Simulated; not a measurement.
# NaBiCs2Cl6, PBE: a self-consistent calculation at fixed positions

Program: an electronic-structure code (development build), plane waves with its own PAW datasets. The cell is a slab in vacuum. It was generated, and needn't be a real material.

## Input

Lengths are in Å, energies in eV and positions fractional. Keys for the starting density, mixing and convergence are left out.

```yaml
crystal:
  lattice:
    - [7.829237, 0.0, 0.0]
    - [0.257762, 7.815556, 0.0]
    - [0.0, 0.0, 15.651282]
  atoms:
    - { symbol: Na, position: [0.863407, 0.147751, 0.08125] }
    - { symbol: Bi, position: [0.36168, 0.613224, 0.083693] }
    - { symbol: Cs, position: [0.906309, 0.617438, 0.264306] }
    - { symbol: Cs, position: [0.407729, 0.117299, 0.268696] }
    - { symbol: Cl, position: [0.864709, 0.128323, 0.263274] }
    - { symbol: Cl, position: [0.115348, 0.36695, 0.0817] }
    - { symbol: Cl, position: [0.366094, 0.611907, 0.252899] }
    - { symbol: Cl, position: [0.6192, 0.880814, 0.086014] }
    - { symbol: Cl, position: [0.620435, 0.362432, 0.088615] }
    - { symbol: Cl, position: [0.131268, 0.873231, 0.084903] }
kpoints:
  mp_grid: { grid: [3, 3, 1], shift: [0.5, 0.0, 0.0] }
magnetization:
  spin_polarized: false
scf:
  occupations: { method: fermi_dirac, width: 0.0273 }
  lower_state_search: "off"
hamiltonian:
  pseudopotentials: { kind: paw }
  xc: pbe
basis:
  ecutwfc: 420
```

## Result

- Free energy: -31715.9283 eV per cell, -3171.5928 eV per atom (its zero depends on the PAW datasets)
- Energy extrapolated to zero smearing: -31715.9283 eV per cell
- Valence electrons: 84
- k-points at the start of the run: 5
- Spin: not polarised

Electrons near each atom are the smooth valence density's integral over a sphere (radii in Å: Na 1.40, Bi 1.40, Cs 1.40, Cl 1.28). The spheres may overlap, only waves up to 11 Å⁻¹ are summed, and the values aren't ionic charges.

| Atom | Electrons |
|---|---|
| Na 1 | 8.27 |
| Bi 2 | 12.48 |
| Cs 3 | 6.66 |
| Cs 4 | 6.67 |
| Cl 5 | 6.17 |
| Cl 6 | 6.18 |
| Cl 7 | 6.17 |
| Cl 8 | 6.15 |
| Cl 9 | 6.20 |
| Cl 10 | 6.17 |

Long-wave Fourier components of the smooth valence density, as the integral over the cell of the density times exp(-iG·r), in electrons:

| h k l | d, Å | Re | Im |
|---|---|---|---|
| 0 0 1 | 15.651 | 41.6 | -56.3 |
| 0 0 2 | 7.826 | -4.11 | -37.0 |
| 1 0 0 | 7.825 | -3.18 | -3.57 |
| 0 1 0 | 7.816 | -4.44 | 0.56 |
| 1 0 1 | 6.999 | -4.19 | -1.71 |
| 1 0 -1 | 6.999 | -1.19 | -5.24 |
| 0 1 1 | 6.992 | -3.84 | 3.76 |
| 0 1 -1 | 6.992 | -3.92 | -0.99 |
| 1 1 0 | 5.623 | 18.9 | 4.08 |
| 1 0 2 | 5.533 | -3.99 | 0.98 |
| 1 0 -2 | 5.533 | 2.24 | -4.84 |
| 0 1 2 | 5.530 | 0.38 | 4.61 |
| 0 1 -2 | 5.530 | -2.91 | -3.27 |
| 1 -1 0 | 5.441 | -6.25 | 19.1 |

This state isn't known to be the ground state.
